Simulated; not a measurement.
# NaRhRb2F6, PBE: a self-consistent calculation at fixed positions

Program: an electronic-structure code (development build), plane waves with its own PAW datasets. The cell is strained, with displaced atoms. It was generated, and needn't be a real material.

## Input

Lengths are in Å, energies in eV and positions fractional. Keys for the starting density, mixing and convergence are left out.

```yaml
crystal:
  lattice:
    - [-0.028214, 4.036922, 4.061343]
    - [4.204328, -0.117252, 4.150381]
    - [4.134895, 4.056526, -0.047818]
  atoms:
    - { symbol: Na, position: [0.49409, 0.463214, 0.50763] }
    - { symbol: Rh, position: [0.971802, 0.007723, 0.987657] }
    - { symbol: Rb, position: [0.253825, 0.271221, 0.269748] }
    - { symbol: Rb, position: [0.786063, 0.715265, 0.735098] }
    - { symbol: F, position: [0.818489, 0.215488, 0.220037] }
    - { symbol: F, position: [0.248106, 0.772904, 0.212514] }
    - { symbol: F, position: [0.259192, 0.7536, 0.727539] }
    - { symbol: F, position: [0.770035, 0.211263, 0.767974] }
    - { symbol: F, position: [0.260218, 0.222372, 0.765388] }
    - { symbol: F, position: [0.761048, 0.726869, 0.200789] }
kpoints:
  mp_grid: { grid: [4, 4, 4], shift: [0.0, 0.0, 0.5] }
magnetization:
  spin_polarized: false
scf:
  occupations: { method: fermi_dirac }
  lower_state_search: "off"
hamiltonian:
  pseudopotentials: { kind: paw }
  xc: pbe
basis:
  ecutwfc: 420
```

## Result

- Free energy: -19279.1057 eV per cell, -1927.9106 eV per atom (its zero depends on the PAW datasets)
- Energy extrapolated to zero smearing: -19279.1042 eV per cell
- Valence electrons: 86
- k-points at the start of the run: 32
- Spin: not polarised

Electrons near each atom are the smooth valence density's integral over a sphere (radii in Å: Na 1.40, Rh 1.40, Rb 1.40, F 0.96). The spheres may overlap, only waves up to 11 Å⁻¹ are summed, and the values aren't ionic charges.

| Atom | Electrons |
|---|---|
| Na 1 | 8.77 |
| Rh 2 | 17.02 |
| Rb 3 | 7.49 |
| Rb 4 | 7.50 |
| F 5 | 6.76 |
| F 6 | 6.71 |
| F 7 | 6.69 |
| F 8 | 6.88 |
| F 9 | 6.71 |
| F 10 | 6.69 |

Long-wave Fourier components of the smooth valence density, as its integral over the cell times exp(-iG·r), in electrons:

| h k l | d, Å | Re | Im |
|---|---|---|---|
| 0 1 0 | 4.886 | 8.19 | -2.08 |
| 0 0 1 | 4.779 | 9.68 | 1.89 |
| 1 0 0 | 4.747 | 10.2 | 1.18 |
| 1 1 1 | 4.704 | 5.83 | 0.41 |
| 0 1 1 | 4.183 | 21.4 | 2.82 |
| 1 1 0 | 4.128 | 20.7 | 1.50 |
| 1 0 1 | 4.103 | 20.8 | 4.20 |
| 1 -1 0 | 2.964 | 14.7 | 1.89 |
| 0 1 -1 | 2.959 | 14.8 | -0.17 |
| 1 2 1 | 2.952 | 13.8 | 0.20 |
| 1 0 -1 | 2.924 | 15.2 | 5.53 |
| 1 1 2 | 2.895 | 12.4 | 2.96 |
| 2 1 1 | 2.863 | 12.4 | 0.06 |
| 0 2 1 | 2.546 | 4.41 | -3.77 |

This state isn't known to be the ground state.
